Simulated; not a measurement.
# Rh2GaGe, PBE: a self-consistent calculation at fixed positions

Program: an electronic-structure code (development build), plane waves with its own PAW datasets. The cell is a known structure type with other elements put in, then strained and with its atoms displaced. It was generated, and needn't be a real material.

## Input

Lengths are in Å, energies in eV and positions fractional. Keys for the starting density, mixing and convergence are left out.

```yaml
crystal:
  lattice:
    - [-0.038908, 3.053453, 3.064423]
    - [3.018059, -0.064283, 3.089798]
    - [2.98255, 3.04332, -0.028774]
  atoms:
    - { symbol: Rh, position: [0.28434, 0.27226, 0.235675] }
    - { symbol: Rh, position: [0.672306, 0.764153, 0.789214] }
    - { symbol: Ga, position: [0.018003, 0.961725, 0.983266] }
    - { symbol: Ge, position: [0.492493, 0.451447, 0.563404] }
kpoints:
  mp_grid: { grid: [5, 5, 5], shift: [0.5, 0.0, 0.5] }
magnetization:
  spin_polarized: false
scf:
  occupations: { method: fermi_dirac }
  lower_state_search: "off"
hamiltonian:
  pseudopotentials: { kind: paw }
  xc: pbe
basis:
  ecutwfc: 420
```

## Result

- Free energy: -20885.0100 eV per cell, -5221.2525 eV per atom (its zero depends on the PAW datasets)
- Energy extrapolated to zero smearing: -20884.9740 eV per cell
- Valence electrons: 61
- k-points at the start of the run: 63
- Spin: not polarised

Electrons near each atom are the smooth valence density's integral over a sphere (radii in Å: Rh 1.40, Ga 1.40, Ge 1.40). The spheres may overlap, only waves up to 11 Å⁻¹ are summed, and the values aren't ionic charges.

| Atom | Electrons |
|---|---|
| Rh 1 | 16.50 |
| Rh 2 | 16.49 |
| Ga 3 | 12.42 |
| Ge 4 | 13.28 |

Long-wave Fourier components of the smooth valence density, as its integral over the cell times exp(-iG·r), in electrons:

| h k l | d, Å | Re | Im |
|---|---|---|---|
| 0 1 0 | 3.585 | -1.08 | -0.73 |
| 1 0 0 | 3.547 | -9.07 | -2.76 |
| 0 0 1 | 3.530 | 4.19 | 4.78 |
| 1 1 1 | 3.486 | 4.12 | 2.45 |
| 1 1 0 | 3.091 | -2.11 | 4.15 |
| 1 0 1 | 3.079 | -3.16 | -4.75 |
| 0 1 1 | 3.019 | -2.79 | 6.33 |
| 0 1 -1 | 2.201 | 28.4 | 5.49 |
| 1 -1 0 | 2.183 | 28.3 | -0.98 |
| 2 1 1 | 2.163 | 27.6 | 1.89 |
| 1 0 -1 | 2.161 | 26.8 | 4.49 |
| 1 2 1 | 2.158 | 28.3 | 2.84 |
| 1 1 2 | 2.130 | 28.2 | -2.81 |
| 1 -1 1 | 1.876 | -1.01 | 2.28 |

This state isn't known to be the ground state.
